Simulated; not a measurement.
# Dy2Cs2Cd2Se6, PBE: a self-consistent calculation at fixed positions

Program: an electronic-structure code (development build), plane waves with its own PAW datasets. The cell is a known structure type with other elements put in, at an estimated volume. It was generated, and needn't be a real material.

## Input

Lengths are in Å, energies in eV and positions fractional. Keys for the starting density, mixing and convergence are left out.

```yaml
crystal:
  lattice:
    - [4.292206, 0.0, 0.0]
    - [2.146103, -7.941645, 0.0]
    - [0.0, 0.0, -11.190797]
  atoms:
    - { symbol: Dy, position: [0.0, 0.0, 0.0], spin: 5.0 }
    - { symbol: Dy, position: [0.0, 0.0, 0.5], spin: 5.0 }
    - { symbol: Cs, position: [0.74231, 0.51538, 0.75] }
    - { symbol: Cs, position: [0.25769, 0.48462, 0.25] }
    - { symbol: Cd, position: [0.45829, 0.08342, 0.75] }
    - { symbol: Cd, position: [0.54171, 0.91658, 0.25] }
    - { symbol: Se, position: [0.37863, 0.24274, 0.95287] }
    - { symbol: Se, position: [0.62137, 0.75726, 0.45287] }
    - { symbol: Se, position: [0.62137, 0.75726, 0.04713] }
    - { symbol: Se, position: [0.37863, 0.24274, 0.54713] }
    - { symbol: Se, position: [0.0596, 0.8808, 0.75] }
    - { symbol: Se, position: [0.9404, 0.1192, 0.25] }
kpoints:
  mp_grid: { grid: [4, 3, 2], shift: [0.5, 0.5, 0.0] }
magnetization:
  spin_polarized: true
scf:
  occupations: { method: fermi_dirac }
hamiltonian:
  pseudopotentials: { kind: paw }
  xc: pbe
basis:
  ecutwfc: 420
```

## Result

- Free energy: -81891.7398 eV per cell, -6824.3117 eV per atom (its zero depends on the PAW datasets)
- Energy extrapolated to zero smearing: -81891.5908 eV per cell
- Valence electrons: 194
- k-points at the start of the run: 12
- Spin: collinear
- Total spin moment of the cell: about 9.9 μB

Electrons near each atom are the smooth valence density's integral over a sphere (radii in Å: Dy 1.40, Cs 1.40, Cd 1.40, Se 1.40). The spheres may overlap, only waves up to 11 Å⁻¹ are summed, and the values aren't ionic charges. The spin moments are the program's own, from other spheres that don't overlap.

| Atom | Electrons | Spin moment, μB |
|---|---|---|
| Dy 1 | 17.67 | 4.76 |
| Dy 2 | 17.67 | 4.76 |
| Cs 3 | 6.70 | 0.00 |
| Cs 4 | 6.70 | 0.00 |
| Cd 5 | 18.83 | 0.00 |
| Cd 6 | 18.83 | 0.00 |
| Se 7 | 15.05 | 0.04 |
| Se 8 | 15.05 | 0.04 |
| Se 9 | 15.05 | 0.04 |
| Se 10 | 15.05 | 0.04 |
| Se 11 | 15.08 | 0.03 |
| Se 12 | 15.08 | 0.03 |

Long-wave Fourier components of the smooth valence density, as its integral over the cell times exp(-iG·r), in electrons:

| h k l | d, Å | Re | Im |
|---|---|---|---|
| 0 1 0 | 7.942 | 78.9 | 0.00 |
| 0 1 1 | 6.476 | 14.0 | 0.00 |
| 0 1 -1 | 6.476 | -14.0 | 0.00 |
| 0 0 2 | 5.595 | 5.17 | 0.00 |
| 0 1 2 | 4.574 | -4.08 | 0.00 |
| 0 1 -2 | 4.574 | -4.08 | 0.00 |
| 1 0 0 | 4.144 | -14.5 | 0.00 |
| 1 1 0 | 4.144 | -14.5 | 0.00 |
| 0 2 0 | 3.971 | 5.37 | 0.00 |
| 1 0 1 | 3.886 | 18.4 | 0.00 |
| 1 0 -1 | 3.886 | -18.4 | 0.00 |
| 1 1 1 | 3.886 | -18.4 | 0.00 |
| 1 1 -1 | 3.886 | 18.4 | 0.00 |
| 0 2 1 | 3.742 | 4.61 | 0.00 |

This state isn't known to be the ground state. An open f shell has many self-consistent states, and a run often ends in a higher one.
